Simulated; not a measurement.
# ZrIr4, r2SCAN: a self-consistent calculation at fixed positions

Program: an electronic-structure code (development build), plane waves with its own PAW datasets. The cell is a crystal's, with a point defect. It was generated, and needn't be a real material.

## Input

Lengths are in Å, energies in eV and positions fractional. Keys for the starting density, mixing and convergence are left out.

```yaml
crystal:
  lattice:
    - [-0.033649, 3.541722, 3.571389]
    - [3.534024, -0.03918, 3.576921]
    - [3.520373, 3.533603, -0.025529]
  atoms:
    - { symbol: Zr, position: [0.998604, 0.004713, 0.982255] }
    - { symbol: Ir, position: [0.615403, 0.619456, 0.64295] }
    - { symbol: Ir, position: [0.136705, 0.625341, 0.619163] }
    - { symbol: Ir, position: [0.620396, 0.629957, 0.127557] }
    - { symbol: Ir, position: [0.625573, 0.126467, 0.623696] }
kpoints:
  mp_grid: { grid: [4, 4, 5], shift: [0.5, 0.5, 0.0] }
magnetization:
  spin_polarized: false
scf:
  occupations: { method: fermi_dirac, width: 0.0878 }
  lower_state_search: "off"
hamiltonian:
  pseudopotentials: { kind: paw }
  xc: r2scan
basis:
  ecutwfc: 500
```

## Result

- Free energy: -51990.3595 eV per cell, -10398.0719 eV per atom (its zero depends on the PAW datasets)
- Energy extrapolated to zero smearing: -51990.2940 eV per cell
- Valence electrons: 80
- k-points at the start of the run: 40
- Spin: not polarised

Electrons near each atom are the smooth valence density's integral over a sphere (radii in Å: Zr 1.40, Ir 1.40). The spheres may overlap, only waves up to 11 Å⁻¹ are summed, and the values aren't ionic charges.

| Atom | Electrons |
|---|---|
| Zr 1 | 9.93 |
| Ir 2 | 16.52 |
| Ir 3 | 16.48 |
| Ir 4 | 16.48 |
| Ir 5 | 16.47 |

Long-wave Fourier components of the smooth valence density, as its integral over the cell times exp(-iG·r), in electrons:

| h k l | d, Å | Re | Im |
|---|---|---|---|
| 0 1 0 | 4.136 | -10.1 | 17.5 |
| 1 0 0 | 4.128 | -11.4 | 16.5 |
| 0 0 1 | 4.115 | -9.45 | 19.1 |
| 1 1 1 | 4.076 | -10.4 | -16.6 |
| 1 1 0 | 3.587 | 9.06 | -0.11 |
| 1 0 1 | 3.557 | 6.57 | 0.85 |
| 0 1 1 | 3.544 | 6.91 | 0.60 |
| 0 1 -1 | 2.537 | 4.45 | 0.48 |
| 1 0 -1 | 2.528 | 4.48 | 1.38 |
| 1 -1 0 | 2.527 | 4.53 | 1.44 |
| 2 1 1 | 2.515 | 4.53 | 1.08 |
| 1 2 1 | 2.514 | 4.47 | -0.47 |
| 1 1 2 | 2.494 | 4.43 | 2.27 |
| 1 1 -1 | 2.165 | 11.4 | -11.4 |

This state isn't known to be the ground state.
